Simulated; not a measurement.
# Ta2I4O2, a composed functional: a self-consistent calculation at fixed positions

Program: an electronic-structure code (development build), plane waves with its own PAW datasets. The cell is strained, with displaced atoms. It was generated, and needn't be a real material.

## Input

Lengths are in Å, energies in eV and positions fractional. Keys for the starting density, mixing and convergence are left out.

```yaml
crystal:
  lattice:
    - [-0.059126, 3.821816, -0.011959]
    - [7.655095, -2.028041, -0.179644]
    - [2.14308, -0.007943, -7.387975]
  atoms:
    - { symbol: Ta, position: [0.992719, 8.5e-05, 0.707638] }
    - { symbol: Ta, position: [0.005839, 0.000423, 0.297472] }
    - { symbol: I, position: [0.120033, 0.252319, 0.93346] }
    - { symbol: I, position: [0.876911, 0.740824, 0.063303] }
    - { symbol: I, position: [0.14718, 0.310936, 0.418049] }
    - { symbol: I, position: [0.840478, 0.688969, 0.584162] }
    - { symbol: O, position: [0.486721, 0.990223, 0.712423] }
    - { symbol: O, position: [0.507754, 0.0085, 0.290907] }
kpoints:
  mp_grid: { grid: [3, 2, 1], shift: [0, 0, 0] }
magnetization:
  spin_polarized: false
scf:
  occupations: { method: cold, width: 0.049 }
hamiltonian:
  pseudopotentials: { kind: paw }
  xc:
    exchange: hjs_pbesol
    correlation: pbesol
    exx: { coeff: 0.342, omega: 0.242 }
basis:
  ecutwfc: 420
```

## Result

The hybrid ran on the mesh above. Its free energy and density were then corrected to a 5×3×3 mesh, by adding the change that a PBEsol run showed between the two meshes.

- Free energy: -50709.2729 eV per cell, -6338.6591 eV per atom (its zero depends on the PAW datasets)
- Valence electrons: 106
- k-points at the start of the run: 4
- Spin: not polarised

Electrons near each atom are the smooth valence density's integral over a sphere (radii in Å: Ta 1.40, I 1.40, O 0.95). The spheres may overlap, only waves up to 11 Å⁻¹ are summed, and the values aren't ionic charges.

| Atom | Electrons |
|---|---|
| Ta 1 | 11.42 |
| Ta 2 | 11.41 |
| I 3 | 15.14 |
| I 4 | 15.13 |
| I 5 | 15.17 |
| I 6 | 15.17 |
| O 7 | 5.84 |
| O 8 | 5.84 |

Long-wave Fourier components of the smooth valence density, as the integral over the cell of the density times exp(-iG·r), in electrons:

| h k l | d, Å | Re | Im |
|---|---|---|---|
| 0 0 1 | 7.333 | -7.42 | 0.61 |
| 0 1 0 | 7.269 | 21.4 | -0.01 |
| 0 1 1 | 6.179 | -2.73 | 0.51 |
| 0 1 -1 | 4.525 | 2.22 | -0.08 |
| 0 1 2 | 3.762 | 9.64 | 1.11 |
| 0 2 1 | 3.736 | -7.44 | -1.24 |
| 1 -1 0 | 3.724 | 34.6 | 0.27 |
| 0 0 2 | 3.667 | 6.25 | 0.77 |
| 1 0 0 | 3.667 | 36.0 | 0.57 |
| 0 2 0 | 3.635 | -14.9 | -0.99 |
| 1 -1 -1 | 3.419 | -0.97 | -1.38 |
| 1 0 1 | 3.394 | -1.00 | -0.14 |
| 1 -1 1 | 3.230 | 3.31 | 0.00 |
| 1 0 -1 | 3.176 | 4.69 | -0.12 |

This state isn't known to be the ground state.
